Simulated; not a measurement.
# S4Tl3Ta, PBE: a self-consistent calculation at fixed positions

Program: an electronic-structure code (development build), plane waves with its own PAW datasets. The cell is disordered. It was generated, and needn't be a real material.

## Input

Lengths are in Å, energies in eV and positions fractional. Keys for the starting density, mixing and convergence are left out.

```yaml
crystal:
  lattice:
    - [5.530191, 0.519728, 1.094973]
    - [-0.962491, 6.285646, 0.010466]
    - [-0.736058, 1.245546, 6.799407]
  atoms:
    - { symbol: S, position: [0.303526, 0.743307, 0.562137] }
    - { symbol: S, position: [0.207059, 0.300033, 0.578863] }
    - { symbol: S, position: [0.669873, 0.772813, 0.044882] }
    - { symbol: S, position: [0.820416, 0.849745, 0.638799] }
    - { symbol: Tl, position: [0.177393, 0.559037, 0.008297] }
    - { symbol: Tl, position: [0.713455, 0.360824, 0.351918] }
    - { symbol: Tl, position: [0.076136, 0.0002, 0.213122] }
    - { symbol: Ta, position: [0.677202, 0.286767, 0.867689] }
kpoints:
  mp_grid: { grid: [3, 3, 3], shift: [0.5, 0.0, 0.0] }
magnetization:
  spin_polarized: false
scf:
  occupations: { method: fermi_dirac }
  lower_state_search: "off"
hamiltonian:
  pseudopotentials: { kind: paw }
  xc: pbe
basis:
  ecutwfc: 420
```

## Result

- Free energy: -47865.9366 eV per cell, -5983.2421 eV per atom (its zero depends on the PAW datasets)
- Energy extrapolated to zero smearing: -47865.7650 eV per cell
- Valence electrons: 76
- k-points at the start of the run: 14
- Spin: not polarised

Electrons near each atom are the smooth valence density's integral over a sphere (radii in Å: S 1.32, Tl 1.40, Ta 1.40). The spheres may overlap, only waves up to 11 Å⁻¹ are summed, and the values aren't ionic charges.

| Atom | Electrons |
|---|---|
| S 1 | 4.89 |
| S 2 | 4.91 |
| S 3 | 5.00 |
| S 4 | 4.88 |
| Tl 5 | 11.15 |
| Tl 6 | 11.14 |
| Tl 7 | 11.15 |
| Ta 8 | 10.51 |

Long-wave Fourier components of the smooth valence density, as the integral over the cell of the density times exp(-iG·r), in electrons:

| h k l | d, Å | Re | Im |
|---|---|---|---|
| 0 0 1 | 6.773 | 6.84 | -5.49 |
| 0 1 0 | 6.218 | -6.79 | -5.61 |
| 1 0 0 | 5.614 | 6.51 | 4.49 |
| 0 1 1 | 5.125 | -4.66 | -1.25 |
| 1 0 1 | 4.591 | 0.23 | -9.01 |
| 1 -1 0 | 4.340 | -4.20 | -4.07 |
| 0 1 -1 | 4.179 | -3.70 | 7.35 |
| 1 0 -1 | 4.096 | 3.48 | 5.81 |
| 1 1 0 | 4.013 | 17.6 | 3.58 |
| 1 1 1 | 3.829 | -10.6 | 0.24 |
| 1 -1 -1 | 3.743 | 1.78 | 9.53 |
| 1 -1 1 | 3.572 | -10.6 | -1.20 |
| 0 0 2 | 3.386 | 3.91 | 0.79 |
| 0 1 2 | 3.264 | 3.39 | -2.31 |

This state isn't known to be the ground state.
